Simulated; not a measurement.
# S4Au3Ta, PBE: a self-consistent calculation at fixed positions

Program: an electronic-structure code (development build), plane waves with its own PAW datasets. The cell is a known structure type with other elements put in, then strained and with its atoms displaced. It was generated, and needn't be a real material.

## Input

Lengths are in Å, energies in eV and positions fractional. Keys for the starting density, mixing and convergence are left out.

```yaml
crystal:
  lattice:
    - [-3.584723, 3.659533, 3.566063]
    - [3.628676, -3.635345, 3.585827]
    - [3.467752, 3.518373, -3.541875]
  atoms:
    - { symbol: S, position: [0.351746, 0.340797, 0.351606] }
    - { symbol: S, position: [0.673978, 0.023416, 0.026754] }
    - { symbol: S, position: [0.990373, 0.013195, 0.644371] }
    - { symbol: S, position: [0.992297, 0.618184, 0.98325] }
    - { symbol: Au, position: [0.022386, 0.527035, 0.522078] }
    - { symbol: Au, position: [0.490318, 0.007514, 0.495019] }
    - { symbol: Au, position: [0.504832, 0.512255, 0.006685] }
    - { symbol: Ta, position: [0.994735, 0.989094, 0.985181] }
kpoints:
  mp_grid: { grid: [4, 4, 4], shift: [0.5, 0.5, 0.0] }
magnetization:
  spin_polarized: false
scf:
  occupations: { method: fermi_dirac, width: 0.0206 }
  lower_state_search: "off"
hamiltonian:
  pseudopotentials: { kind: paw }
  xc: pbe
basis:
  ecutwfc: 420
```

## Result

- Free energy: -52987.0143 eV per cell, -6623.3768 eV per atom (its zero depends on the PAW datasets)
- Energy extrapolated to zero smearing: -52987.0105 eV per cell
- Valence electrons: 94
- k-points at the start of the run: 32
- Spin: not polarised

Electrons near each atom are the smooth valence density's integral over a sphere (radii in Å: S 1.32, Au 1.40, Ta 1.40). The spheres may overlap, only waves up to 11 Å⁻¹ are summed, and the values aren't ionic charges.

| Atom | Electrons |
|---|---|
| S 1 | 5.38 |
| S 2 | 5.41 |
| S 3 | 5.48 |
| S 4 | 5.27 |
| Au 5 | 17.53 |
| Au 6 | 17.51 |
| Au 7 | 17.50 |
| Ta 8 | 11.86 |

Long-wave Fourier components of the smooth valence density, as its integral over the cell times exp(-iG·r), in electrons:

| h k l | d, Å | Re | Im |
|---|---|---|---|
| 1 -1 0 | 5.129 | -2.72 | -0.98 |
| 1 0 0 | 5.083 | -1.87 | -1.50 |
| 0 1 0 | 5.068 | -2.53 | 2.03 |
| 0 1 -1 | 5.047 | -2.97 | 1.51 |
| 1 0 -1 | 5.005 | -2.32 | -0.65 |
| 0 0 1 | 4.963 | -2.45 | 1.59 |
| 1 -1 1 | 3.587 | 39.6 | 1.10 |
| 1 1 -1 | 3.576 | 39.8 | -3.42 |
| 1 -1 -1 | 3.547 | 39.0 | 3.65 |
| 2 -1 0 | 2.955 | -7.17 | -2.54 |
| 1 -2 1 | 2.954 | -6.28 | 6.43 |
| 1 -2 0 | 2.946 | -5.54 | 5.64 |
| 0 2 -1 | 2.939 | -5.43 | -4.11 |
| 2 -1 -1 | 2.928 | -6.24 | -9.03 |

This state isn't known to be the ground state.
